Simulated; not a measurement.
# Co2O2, PBE: a self-consistent calculation at fixed positions

Program: an electronic-structure code (development build), plane waves with its own PAW datasets. The cell is a known structure type with other elements put in, at an estimated volume. It was generated, and needn't be a real material.

## Input

Lengths are in Å, energies in eV and positions fractional. Keys for the starting density, mixing and convergence are left out.

```yaml
crystal:
  lattice:
    - [4.33341963, 2.16670981, 2.16670981]
    - [2.16670981, 4.33341963, 2.16670981]
    - [2.16670981, 2.16670981, 4.33341963]
  atoms:
    - { symbol: Co, position: [0.0, 0.0, 0.0], spin: 3.0 }
    - { symbol: Co, position: [0.5, 0.5, 0.5], spin: -3.0 }
    - { symbol: O, position: [0.25, 0.25, 0.25] }
    - { symbol: O, position: [0.75, 0.75, 0.75] }
kpoints:
  mp_grid: { grid: [7, 7, 7], shift: [0.5, 0.5, 0.5] }
magnetization:
  spin_polarized: true
scf:
  occupations: { method: fermi_dirac, width: 0.0229 }
hamiltonian:
  pseudopotentials: { kind: paw }
  xc: pbe
basis:
  ecutwfc: 420
```

## Result

- Free energy: -11384.4027 eV per cell, -2846.1007 eV per atom (its zero depends on the PAW datasets)
- Energy extrapolated to zero smearing: -11384.4008 eV per cell
- Valence electrons: 46
- k-points at the start of the run: 44
- Spin: collinear
- Total spin moment of the cell: about 0.0 μB

Electrons near each atom are the smooth valence density's integral over a sphere (radii in Å: Co 1.39, O 0.95). The spheres may overlap, only waves up to 11 Å⁻¹ are summed, and the values aren't ionic charges. The spin moments are the program's own, from other spheres that don't overlap.

| Atom | Electrons | Spin moment, μB |
|---|---|---|
| Co 1 | 16.35 | 2.40 |
| Co 2 | 16.36 | -2.40 |
| O 3 | 5.69 | 0.00 |
| O 4 | 5.69 | 0.00 |

Long-wave Fourier components of the smooth valence density, as its integral over the cell times exp(-iG·r), in electrons:

| h k l | d, Å | Re | Im |
|---|---|---|---|
| 0 1 1 | 2.502 | 14.8 | 0.00 |
| 1 0 1 | 2.502 | 14.8 | 0.00 |
| 1 1 0 | 2.502 | 14.8 | 0.00 |
| 2 2 2 | 2.502 | 14.9 | 0.00 |
| 1 1 2 | 2.167 | 27.1 | 0.00 |
| 1 2 1 | 2.167 | 27.1 | 0.00 |
| 2 1 1 | 2.167 | 27.1 | 0.00 |
| 0 1 -1 | 1.532 | 18.3 | 0.00 |
| 1 0 -1 | 1.532 | 18.3 | 0.00 |
| 1 -1 0 | 1.532 | 18.3 | 0.00 |
| 2 3 3 | 1.532 | 18.5 | 0.00 |
| 3 2 3 | 1.532 | 18.5 | 0.00 |
| 3 3 2 | 1.532 | 18.5 | 0.00 |
| 0 0 2 | 1.307 | 9.14 | 0.00 |

This state isn't known to be the ground state.
